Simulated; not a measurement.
# Au2, r2SCAN: a self-consistent calculation at fixed positions

Program: an electronic-structure code (development build), plane waves with its own PAW datasets. The system is an isolated atom, molecule or cluster in a periodic box.

## Input

Lengths are in Å, energies in eV and positions fractional. Keys for the starting density, mixing and convergence are left out.

```yaml
crystal:
  lattice:
    - [11.824909, 0.0, 0.0]
    - [0.0, 10.669907, 0.0]
    - [0.0, 0.0, 10.106015]
  atoms:
    - { symbol: Au, position: [0.353086, 0.927563, 0.970907] }
    - { symbol: Au, position: [0.166443, 0.016828, 0.814277] }
kpoints:
  mp_grid: { grid: [1, 1, 1], shift: [0.0, 0.0, 0.0] }
magnetization:
  spin_polarized: false
scf:
  occupations: { method: fermi_dirac }
  lower_state_search: "off"
hamiltonian:
  pseudopotentials: { kind: paw }
  xc: r2scan
basis:
  ecutwfc: 500
```

## Result

- Free energy: -26322.0075 eV per cell, -13161.0037 eV per atom (its zero depends on the PAW datasets)
- Energy extrapolated to zero smearing: -26322.0073 eV per cell
- Valence electrons: 38
- k-points at the start of the run: 1
- Spin: not polarised

Electrons near each atom are the smooth valence density's integral over a sphere (radii in Å: Au 1.40). The spheres may overlap, only waves up to 11 Å⁻¹ are summed, and the values aren't ionic charges.

| Atom | Electrons |
|---|---|
| Au 1 | 17.59 |
| Au 2 | 17.59 |

Long-wave Fourier components of the smooth valence density, as its integral over the cell times exp(-iG·r), in electrons:

| h k l | d, Å | Re | Im |
|---|---|---|---|
| 1 0 0 | 11.825 | -1.88 | -30.6 |
| 0 1 0 | 10.670 | 34.5 | 6.09 |
| 0 0 1 | 10.106 | 25.0 | 20.0 |
| 1 1 0 | 7.922 | 3.80 | -33.4 |
| 1 -1 0 | 7.922 | -5.37 | -22.3 |
| 1 0 1 | 7.683 | 9.69 | -13.8 |
| 1 0 -1 | 7.683 | -23.4 | -25.8 |
| 0 1 1 | 7.337 | 22.4 | 25.5 |
| 0 1 -1 | 7.337 | 22.0 | -12.0 |
| 1 1 1 | 6.235 | 16.7 | -16.7 |
| 1 1 -1 | 6.235 | -17.6 | -28.0 |
| 1 -1 1 | 6.235 | 3.14 | -6.69 |
| 1 -1 -1 | 6.235 | -24.7 | -19.2 |
| 2 0 0 | 5.912 | -13.0 | 1.61 |

This state isn't known to be the ground state.
